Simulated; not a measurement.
# K2PtS2, a composed functional: a self-consistent calculation at fixed positions

Program: an electronic-structure code (development build), plane waves with its own PAW datasets. The cell is strained, with displaced atoms. It was generated, and needn't be a real material.

## Input

Lengths are in Å, energies in eV and positions fractional. Keys for the starting density, mixing and convergence are left out.

```yaml
crystal:
  lattice:
    - [-0.042169, 0.028373, 3.609241]
    - [4.649943, -3.602166, 1.721612]
    - [4.747909, 3.676011, -1.831674]
  atoms:
    - { symbol: K, position: [0.494626, 0.685535, 0.702592] }
    - { symbol: K, position: [0.502601, 0.308968, 0.30455] }
    - { symbol: Pt, position: [0.991223, 0.019758, 0.982871] }
    - { symbol: S, position: [0.730639, 0.765482, 0.215807] }
    - { symbol: S, position: [0.260612, 0.222383, 0.796866] }
kpoints:
  mp_grid: { grid: [6, 3, 3], shift: [0.0, 0.5, 0.5] }
magnetization:
  spin_polarized: false
scf:
  occupations: { method: fermi_dirac }
  lower_state_search: "off"
hamiltonian:
  pseudopotentials: { kind: paw }
  xc: { exchange: r2scan, correlation: pbesol }
basis:
  ecutwfc: 500
```

## Result

- Free energy: -17464.4792 eV per cell, -3492.8958 eV per atom (its zero depends on the PAW datasets)
- Energy extrapolated to zero smearing: -17464.4791 eV per cell
- Valence electrons: 48
- k-points at the start of the run: 28
- Spin: not polarised

Electrons near each atom are the smooth valence density's integral over a sphere (radii in Å: K 1.40, Pt 1.40, S 1.32). The spheres may overlap, only waves up to 11 Å⁻¹ are summed, and the values aren't ionic charges.

| Atom | Electrons |
|---|---|
| K 1 | 7.85 |
| K 2 | 7.85 |
| Pt 3 | 17.13 |
| S 4 | 5.34 |
| S 5 | 5.61 |

Long-wave Fourier components of the smooth valence density, as the integral over the cell of the density times exp(-iG·r), in electrons:

| h k l | d, Å | Re | Im |
|---|---|---|---|
| 0 0 1 | 5.812 | 13.3 | 1.64 |
| 0 1 0 | 5.723 | 11.1 | -1.93 |
| 0 1 1 | 4.697 | 12.9 | -0.20 |
| 0 1 -1 | 3.653 | 17.5 | -2.97 |
| 1 0 -1 | 3.395 | 8.87 | -0.98 |
| 1 1 0 | 3.342 | 9.97 | -1.14 |
| 1 0 0 | 3.256 | 0.40 | 0.56 |
| 1 1 -1 | 3.215 | -0.89 | -2.73 |
| 0 0 2 | 2.906 | -1.90 | 2.95 |
| 0 1 2 | 2.895 | 20.3 | 0.66 |
| 0 2 1 | 2.862 | 18.8 | -1.35 |
| 0 2 0 | 2.862 | -1.48 | -3.16 |
| 1 -1 -1 | 2.694 | 17.0 | 0.80 |
| 1 0 -2 | 2.688 | 15.4 | -1.32 |

This state isn't known to be the ground state.
